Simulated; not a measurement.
# Cu4Pb2O4, r2SCAN with spin-orbit coupling: a self-consistent calculation at fixed positions

Program: an electronic-structure code (development build), plane waves with its own PAW datasets. The cell is strained, with displaced atoms. It was generated, and needn't be a real material.

## Input

Lengths are in Å, energies in eV and positions fractional. Keys for the starting density, mixing and convergence are left out.

```yaml
crystal:
  lattice:
    - [4.001287, 4.187253, -0.069347]
    - [4.033396, -4.219102, 0.046486]
    - [3.992173, 0.046071, -4.448306]
  atoms:
    - { symbol: Cu, position: [0.02624, 0.013756, 0.977443] }
    - { symbol: Cu, position: [0.992915, 0.989651, 0.469109] }
    - { symbol: Pb, position: [0.36296, 0.644325, 0.763068] }
    - { symbol: Pb, position: [0.629209, 0.351898, 0.283491] }
    - { symbol: O, position: [0.312226, 0.94756, 0.836799] }
    - { symbol: O, position: [0.032825, 0.69455, 0.680706] }
    - { symbol: O, position: [0.632712, 0.008274, 0.22169] }
    - { symbol: O, position: [0.975321, 0.366395, 0.283691] }
    - { symbol: Cu, position: [0.523254, 0.016518, 0.955282] }
    - { symbol: Cu, position: [0.00757, 0.491775, 0.502566] }
kpoints:
  mp_grid: { grid: [4, 4, 4], shift: [0.5, 0.5, 0.0] }
magnetization:
  noncollinear: true
  spin_orbit: true
scf:
  occupations: { method: fermi_dirac }
hamiltonian:
  pseudopotentials: { kind: paw_fr }
  xc: r2scan
basis:
  ecutwfc: 500
```

## Result

- Free energy: -52562.2355 eV per cell, -5256.2235 eV per atom (its zero depends on the PAW datasets)
- Energy extrapolated to zero smearing: -52562.2354 eV per cell
- Valence electrons: 128
- k-points at the start of the run: 32
- Spin: spinor wavefunctions, with every site's spin moment under 0.01 μB

Electrons near each atom are the smooth valence density's integral over a sphere (radii in Å: Cu 1.40, Pb 1.40, O 0.95). The spheres may overlap, only waves up to 11 Å⁻¹ are summed, and the values aren't ionic charges.

| Atom | Electrons |
|---|---|
| Cu 1 | 19.45 |
| Cu 2 | 19.07 |
| Pb 3 | 12.18 |
| Pb 4 | 12.14 |
| O 5 | 5.98 |
| O 6 | 5.76 |
| O 7 | 5.67 |
| O 8 | 5.79 |
| Cu 9 | 18.94 |
| Cu 10 | 18.82 |

Long-wave Fourier components of the smooth valence density, as the integral over the cell of the density times exp(-iG·r), in electrons:

| h k l | d, Å | Re | Im |
|---|---|---|---|
| 0 1 0 | 4.920 | 25.8 | -0.59 |
| 1 0 1 | 4.885 | -11.8 | -7.75 |
| 0 1 1 | 4.825 | 13.2 | 2.71 |
| 1 0 0 | 4.808 | 24.4 | -1.98 |
| 0 0 1 | 4.436 | -1.48 | 3.15 |
| 1 -1 0 | 4.202 | -17.2 | -0.73 |
| 1 1 1 | 4.017 | 0.61 | -5.48 |
| 1 -1 1 | 3.094 | -2.32 | -3.11 |
| 1 -1 -1 | 3.009 | 2.84 | 3.63 |
| 1 1 0 | 2.982 | 8.60 | 1.73 |
| 1 1 2 | 2.974 | -0.13 | 6.62 |
| 0 2 1 | 2.915 | 23.1 | -9.32 |
| 2 0 1 | 2.893 | -22.0 | -5.34 |
| 0 1 -1 | 2.660 | 48.6 | -4.87 |

This state isn't known to be the ground state.
